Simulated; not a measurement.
# I2Zn2Rb2, r2SCAN: a self-consistent calculation at fixed positions

Program: an electronic-structure code (development build), plane waves with its own PAW datasets. The cell is a known structure type with other elements put in, at an estimated volume. It was generated, and needn't be a real material.

## Input

Lengths are in Å, energies in eV and positions fractional. Keys for the starting density, mixing and convergence are left out.

```yaml
crystal:
  lattice:
    - [4.919424, 0.0, 0.0]
    - [-2.459712, 4.260352, 0.0]
    - [0.0, 0.0, 11.377524]
  atoms:
    - { symbol: I, position: [0.0, 0.0, 0.0] }
    - { symbol: I, position: [0.0, 0.0, 0.5] }
    - { symbol: Zn, position: [0.3333, 0.6667, 0.75] }
    - { symbol: Zn, position: [0.6666, 0.3333, 0.25] }
    - { symbol: Rb, position: [0.3333, 0.6667, 0.25] }
    - { symbol: Rb, position: [0.6666, 0.3333, 0.75] }
kpoints:
  mp_grid: { grid: [4, 4, 2], shift: [0.0, 0.0, 0.5] }
magnetization:
  spin_polarized: false
scf:
  occupations: { method: fermi_dirac }
  lower_state_search: "off"
hamiltonian:
  pseudopotentials: { kind: paw }
  xc: r2scan
basis:
  ecutwfc: 500
```

## Result

- Free energy: -28264.8816 eV per cell, -4710.8136 eV per atom (its zero depends on the PAW datasets)
- Energy extrapolated to zero smearing: -28264.8816 eV per cell
- Valence electrons: 76
- k-points at the start of the run: 7
- Spin: not polarised

Electrons near each atom are the smooth valence density's integral over a sphere (radii in Å: I 1.40, Zn 1.40, Rb 1.40). The spheres may overlap, only waves up to 11 Å⁻¹ are summed, and the values aren't ionic charges.

| Atom | Electrons |
|---|---|
| I 1 | 15.05 |
| I 2 | 15.05 |
| Zn 3 | 11.02 |
| Zn 4 | 11.02 |
| Rb 5 | 7.49 |
| Rb 6 | 7.49 |

Long-wave Fourier components of the smooth valence density, as its integral over the cell times exp(-iG·r), in electrons:

| h k l | d, Å | Re | Im |
|---|---|---|---|
| 0 0 2 | 5.689 | -5.74 | 0.00 |
| 0 1 0 | 4.260 | 10.2 | 0.00 |
| 1 0 0 | 4.260 | 10.2 | 0.00 |
| 1 -1 0 | 4.260 | 10.2 | 0.00 |
| 0 1 1 | 3.990 | -7.14 | 0.00 |
| 0 1 -1 | 3.990 | 7.14 | 0.00 |
| 1 0 1 | 3.990 | 7.14 | 0.00 |
| 1 0 -1 | 3.990 | -7.14 | 0.00 |
| 1 -1 1 | 3.990 | -7.14 | 0.00 |
| 1 -1 -1 | 3.990 | 7.14 | 0.00 |
| 0 1 2 | 3.410 | 36.3 | 0.00 |
| 0 1 -2 | 3.410 | 36.3 | 0.00 |
| 1 0 2 | 3.410 | 36.3 | 0.00 |
| 1 0 -2 | 3.410 | 36.3 | 0.00 |

This state isn't known to be the ground state.
